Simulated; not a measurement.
# SiSe4Na3, PBE: a self-consistent calculation at fixed positions

Program: an electronic-structure code (development build), plane waves with its own PAW datasets. The cell is a known structure type with other elements put in, at an estimated volume. It was generated, and needn't be a real material.

## Input

Lengths are in Å, energies in eV and positions fractional. Keys for the starting density, mixing and convergence are left out.

```yaml
crystal:
  lattice:
    - [-3.697086, 3.697086, 3.697086]
    - [3.697086, -3.697086, 3.697086]
    - [3.697086, 3.697086, -3.697086]
  atoms:
    - { symbol: Si, position: [0.0, 0.0, 0.0] }
    - { symbol: Se, position: [0.3804, 0.3804, 0.3804] }
    - { symbol: Se, position: [0.6196, 0.0, 0.0] }
    - { symbol: Se, position: [0.0, 0.0, 0.6196] }
    - { symbol: Se, position: [0.0, 0.6196, 0.0] }
    - { symbol: Na, position: [0.0, 0.5, 0.5] }
    - { symbol: Na, position: [0.5, 0.0, 0.5] }
    - { symbol: Na, position: [0.5, 0.5, 0.0] }
kpoints:
  mp_grid: { grid: [4, 4, 4], shift: [0.0, 0.0, 0.0] }
magnetization:
  spin_polarized: false
scf:
  occupations: { method: fermi_dirac }
  lower_state_search: "off"
hamiltonian:
  pseudopotentials: { kind: paw }
  xc: pbe
basis:
  ecutwfc: 420
```

## Result

- Free energy: -26977.4745 eV per cell, -3372.1843 eV per atom (its zero depends on the PAW datasets)
- Energy extrapolated to zero smearing: -26977.3880 eV per cell
- Valence electrons: 95
- k-points at the start of the run: 8
- Spin: not polarised

Electrons near each atom are the smooth valence density's integral over a sphere (radii in Å: Si 1.40, Se 1.40, Na 1.40). The spheres may overlap, only waves up to 11 Å⁻¹ are summed, and the values aren't ionic charges.

| Atom | Electrons |
|---|---|
| Si 1 | 3.19 |
| Se 2 | 14.94 |
| Se 3 | 14.94 |
| Se 4 | 14.94 |
| Se 5 | 14.94 |
| Na 6 | 8.19 |
| Na 7 | 8.19 |
| Na 8 | 8.19 |

Long-wave Fourier components of the smooth valence density, as its integral over the cell times exp(-iG·r), in electrons:

| h k l | d, Å | Re | Im |
|---|---|---|---|
| 1 0 -1 | 5.229 | 2.16 | 0.00 |
| 1 -1 0 | 5.229 | 2.16 | 0.00 |
| 0 0 1 | 5.229 | 2.16 | 0.00 |
| 0 1 0 | 5.229 | 2.16 | 0.00 |
| 0 1 -1 | 5.229 | 2.16 | 0.00 |
| 1 0 0 | 5.229 | 2.16 | 0.00 |
| 1 -1 -1 | 3.697 | -12.8 | 0.00 |
| 1 1 -1 | 3.697 | -12.8 | 0.00 |
| 1 -1 1 | 3.697 | -12.8 | 0.00 |
| 0 1 1 | 3.019 | -10.0 | 25.9 |
| 0 1 -2 | 3.019 | -10.0 | 25.9 |
| 0 2 -1 | 3.019 | -10.0 | -25.9 |
| 1 0 1 | 3.019 | -10.0 | 25.9 |
| 1 0 -2 | 3.019 | -10.0 | 25.9 |

This state isn't known to be the ground state.
